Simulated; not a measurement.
# Cl6Se2SbI3, PBEsol: a self-consistent calculation at fixed positions

Program: an electronic-structure code (development build), plane waves with its own PAW datasets. The cell is a known structure type with other elements put in, at an estimated volume. It was generated, and needn't be a real material.

## Input

Lengths are in Å, energies in eV and positions fractional. Keys for the starting density, mixing and convergence are left out.

```yaml
crystal:
  lattice:
    - [7.115269, 0.0, 0.0]
    - [1.110658, 7.116915, 0.0]
    - [0.943851, 0.128608, 7.674923]
  atoms:
    - { symbol: Cl, position: [0.71297, 0.69571, 0.44137] }
    - { symbol: Cl, position: [0.28703, 0.30429, 0.55863] }
    - { symbol: Cl, position: [0.84648, 0.2263, 0.49574] }
    - { symbol: Cl, position: [0.15352, 0.7737, 0.50426] }
    - { symbol: Se, position: [0.49223, 0.24783, 0.90691] }
    - { symbol: Se, position: [0.50777, 0.75217, 0.09309] }
    - { symbol: Sb, position: [0.0, 0.5, 0.5] }
    - { symbol: I, position: [0.66146, 0.23133, 0.16842] }
    - { symbol: I, position: [0.33854, 0.76867, 0.83158] }
    - { symbol: I, position: [0.0, 0.0, 0.0] }
    - { symbol: Cl, position: [0.09859, 0.47391, 0.19884] }
    - { symbol: Cl, position: [0.90141, 0.52609, 0.80116] }
kpoints:
  mp_grid: { grid: [3, 3, 3], shift: [0.0, 0.5, 0.0] }
magnetization:
  spin_polarized: false
scf:
  occupations: { method: gaussian, width: 0.0446 }
  lower_state_search: "off"
hamiltonian:
  pseudopotentials: { kind: paw }
  xc: pbesol
basis:
  ecutwfc: 420
```

## Result

- Free energy: -45920.1358 eV per cell, -3826.6780 eV per atom (its zero depends on the PAW datasets)
- Energy extrapolated to zero smearing: -45920.1266 eV per cell
- Valence electrons: 140
- k-points at the start of the run: 14
- Spin: not polarised

Electrons near each atom are the smooth valence density's integral over a sphere (radii in Å: Cl 1.28, Se 1.40, Sb 1.40, I 1.40). The spheres may overlap, only waves up to 11 Å⁻¹ are summed, and the values aren't ionic charges.

| Atom | Electrons |
|---|---|
| Cl 1 | 6.19 |
| Cl 2 | 6.19 |
| Cl 3 | 6.19 |
| Cl 4 | 6.19 |
| Se 5 | 14.75 |
| Se 6 | 14.75 |
| Sb 7 | 13.28 |
| I 8 | 14.98 |
| I 9 | 14.98 |
| I 10 | 14.98 |
| Cl 11 | 6.19 |
| Cl 12 | 6.19 |

Long-wave Fourier components of the smooth valence density, as its integral over the cell times exp(-iG·r), in electrons:

| h k l | d, Å | Re | Im |
|---|---|---|---|
| 0 0 1 | 7.675 | 21.6 | 0.00 |
| 0 1 0 | 7.116 | -8.56 | 0.00 |
| 1 0 0 | 6.981 | -2.70 | 0.00 |
| 1 0 1 | 5.497 | -10.3 | 0.00 |
| 1 1 0 | 5.409 | 12.6 | 0.00 |
| 0 1 1 | 5.262 | 19.3 | 0.00 |
| 0 1 -1 | 5.175 | 33.0 | 0.00 |
| 1 0 -1 | 4.885 | -47.2 | 0.00 |
| 1 1 1 | 4.655 | 31.0 | 0.00 |
| 1 -1 0 | 4.645 | -25.5 | 0.00 |
| 1 1 -1 | 4.219 | 26.3 | 0.00 |
| 1 -1 1 | 4.098 | 19.7 | 0.00 |
| 1 -1 -1 | 3.860 | -2.02 | 0.00 |
| 0 0 2 | 3.837 | 28.1 | 0.00 |

This state isn't known to be the ground state.
